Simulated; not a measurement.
# Tl2FeCl6Li, r2SCAN: a self-consistent calculation at fixed positions

Program: an electronic-structure code (development build), plane waves with its own PAW datasets. The cell is a known structure type with other elements put in, at an estimated volume. It was generated, and needn't be a real material.

## Input

Lengths are in Å, energies in eV and positions fractional. Keys for the starting density, mixing and convergence are left out.

```yaml
crystal:
  lattice:
    - [0.0, 4.91498373, 4.91498373]
    - [4.91498373, 0.0, 4.91498373]
    - [4.91498373, 4.91498373, 0.0]
  atoms:
    - { symbol: Tl, position: [0.75, 0.75, 0.75] }
    - { symbol: Tl, position: [0.25, 0.25, 0.25] }
    - { symbol: Fe, position: [0.0, 0.0, 0.0], spin: 4.0 }
    - { symbol: Cl, position: [0.7696, 0.7696, 0.2304] }
    - { symbol: Cl, position: [0.2304, 0.2304, 0.7696] }
    - { symbol: Cl, position: [0.2304, 0.7696, 0.7696] }
    - { symbol: Cl, position: [0.7696, 0.2304, 0.2304] }
    - { symbol: Cl, position: [0.7696, 0.2304, 0.7696] }
    - { symbol: Cl, position: [0.2304, 0.7696, 0.2304] }
    - { symbol: Li, position: [0.5, 0.5, 0.5] }
kpoints:
  mp_grid: { grid: [3, 3, 3], shift: [0.0, 0.0, 0.0] }
magnetization:
  spin_polarized: true
scf:
  occupations: { method: fermi_dirac }
hamiltonian:
  pseudopotentials: { kind: paw }
  xc: r2scan
basis:
  ecutwfc: 500
```

## Result

- Free energy: -34122.2888 eV per cell, -3412.2289 eV per atom (its zero depends on the PAW datasets)
- Energy extrapolated to zero smearing: -34122.2879 eV per cell
- Valence electrons: 87
- k-points at the start of the run: 4
- Spin: collinear
- Total spin moment of the cell: about 5.0 μB

Electrons near each atom are the smooth valence density's integral over a sphere (radii in Å: Tl 1.40, Fe 1.40, Cl 1.28, Li 1.40). The spheres may overlap, only waves up to 11 Å⁻¹ are summed, and the values aren't ionic charges. The spin moments are the program's own, from other spheres that don't overlap.

| Atom | Electrons | Spin moment, μB |
|---|---|---|
| Tl 1 | 11.10 | 0.01 |
| Tl 2 | 11.10 | 0.01 |
| Fe 3 | 15.71 | 3.88 |
| Cl 4 | 6.29 | 0.11 |
| Cl 5 | 6.29 | 0.11 |
| Cl 6 | 6.29 | 0.11 |
| Cl 7 | 6.29 | 0.11 |
| Cl 8 | 6.29 | 0.11 |
| Cl 9 | 6.29 | 0.11 |
| Li 10 | 2.45 | 0.03 |

Long-wave Fourier components of the smooth valence density, as its integral over the cell times exp(-iG·r), in electrons:

| h k l | d, Å | Re | Im |
|---|---|---|---|
| 0 0 1 | 5.675 | 16.0 | 0.00 |
| 0 1 0 | 5.675 | 16.0 | 0.00 |
| 1 0 0 | 5.675 | 16.0 | 0.00 |
| 1 1 1 | 5.675 | 16.0 | 0.00 |
| 0 1 1 | 4.915 | 7.30 | 0.00 |
| 1 0 1 | 4.915 | 7.30 | 0.00 |
| 1 1 0 | 4.915 | 7.30 | 0.00 |
| 0 1 -1 | 3.475 | 21.8 | 0.00 |
| 1 0 -1 | 3.475 | 21.8 | 0.00 |
| 1 1 2 | 3.475 | 21.8 | 0.00 |
| 1 2 1 | 3.475 | 21.8 | 0.00 |
| 1 -1 0 | 3.475 | 21.8 | 0.00 |
| 2 1 1 | 3.475 | 21.8 | 0.00 |
| 0 1 2 | 2.964 | 8.52 | 0.00 |

This state isn't known to be the ground state.
